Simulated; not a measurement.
# YGa4Ti2, PBE: a self-consistent calculation at fixed positions

Program: an electronic-structure code (development build), plane waves with its own PAW datasets. The cell is strained, with displaced atoms. It was generated, and needn't be a real material.

## Input

Lengths are in Å, energies in eV and positions fractional. Keys for the starting density, mixing and convergence are left out.

```yaml
crystal:
  lattice:
    - [-3.380532, 3.352429, 2.767621]
    - [3.37753, -3.371694, 2.787526]
    - [3.227655, 3.218818, -2.7912]
  atoms:
    - { symbol: "Y", position: [0.019038, 0.015432, 0.012167] }
    - { symbol: Ga, position: [0.282804, 0.287383, 0.603851] }
    - { symbol: Ga, position: [0.297486, 0.671775, 0.98449] }
    - { symbol: Ga, position: [0.717054, 0.718727, 0.461986] }
    - { symbol: Ga, position: [0.697976, 0.299784, 0.996504] }
    - { symbol: Ti, position: [0.74428, 0.23881, 0.487373] }
    - { symbol: Ti, position: [0.273099, 0.743493, 0.521595] }
kpoints:
  mp_grid: { grid: [4, 4, 4], shift: [0.0, 0.5, 0.5] }
magnetization:
  spin_polarized: false
scf:
  occupations: { method: methfessel_paxton, width: 0.0256 }
  lower_state_search: "off"
hamiltonian:
  pseudopotentials: { kind: paw }
  xc: pbe
basis:
  ecutwfc: 420
```

## Result

- Free energy: -23982.9716 eV per cell, -3426.1388 eV per atom (its zero depends on the PAW datasets)
- Energy extrapolated to zero smearing: -23982.9715 eV per cell
- Valence electrons: 87
- k-points at the start of the run: 32
- Spin: not polarised

Electrons near each atom are the smooth valence density's integral over a sphere (radii in Å: Y 1.40, Ga 1.40, Ti 1.40). The spheres may overlap, only waves up to 11 Å⁻¹ are summed, and the values aren't ionic charges.

| Atom | Electrons |
|---|---|
| Y 1 | 9.04 |
| Ga 2 | 12.35 |
| Ga 3 | 12.27 |
| Ga 4 | 12.26 |
| Ga 5 | 12.23 |
| Ti 6 | 10.97 |
| Ti 7 | 10.99 |

Long-wave Fourier components of the smooth valence density, as its integral over the cell times exp(-iG·r), in electrons:

| h k l | d, Å | Re | Im |
|---|---|---|---|
| 1 -1 0 | 4.767 | -5.82 | 3.65 |
| 0 0 1 | 4.550 | -8.73 | 5.30 |
| 0 1 -1 | 4.256 | -3.28 | -1.16 |
| 1 0 -1 | 4.253 | -5.19 | -1.02 |
| 0 1 0 | 4.247 | -5.26 | -1.36 |
| 1 0 0 | 4.226 | -5.25 | -0.89 |
| 1 -1 -1 | 3.300 | -9.17 | -2.98 |
| 1 -1 1 | 3.283 | -10.9 | 0.74 |
| 1 1 -1 | 2.777 | 25.9 | 2.97 |
| 1 -2 0 | 2.645 | 16.4 | -2.42 |
| 1 -2 1 | 2.643 | 13.4 | -0.52 |
| 2 -1 -1 | 2.641 | 14.3 | -2.87 |
| 2 -1 0 | 2.630 | 17.5 | -1.94 |
| 1 0 -2 | 2.572 | 9.11 | 5.01 |

This state isn't known to be the ground state.
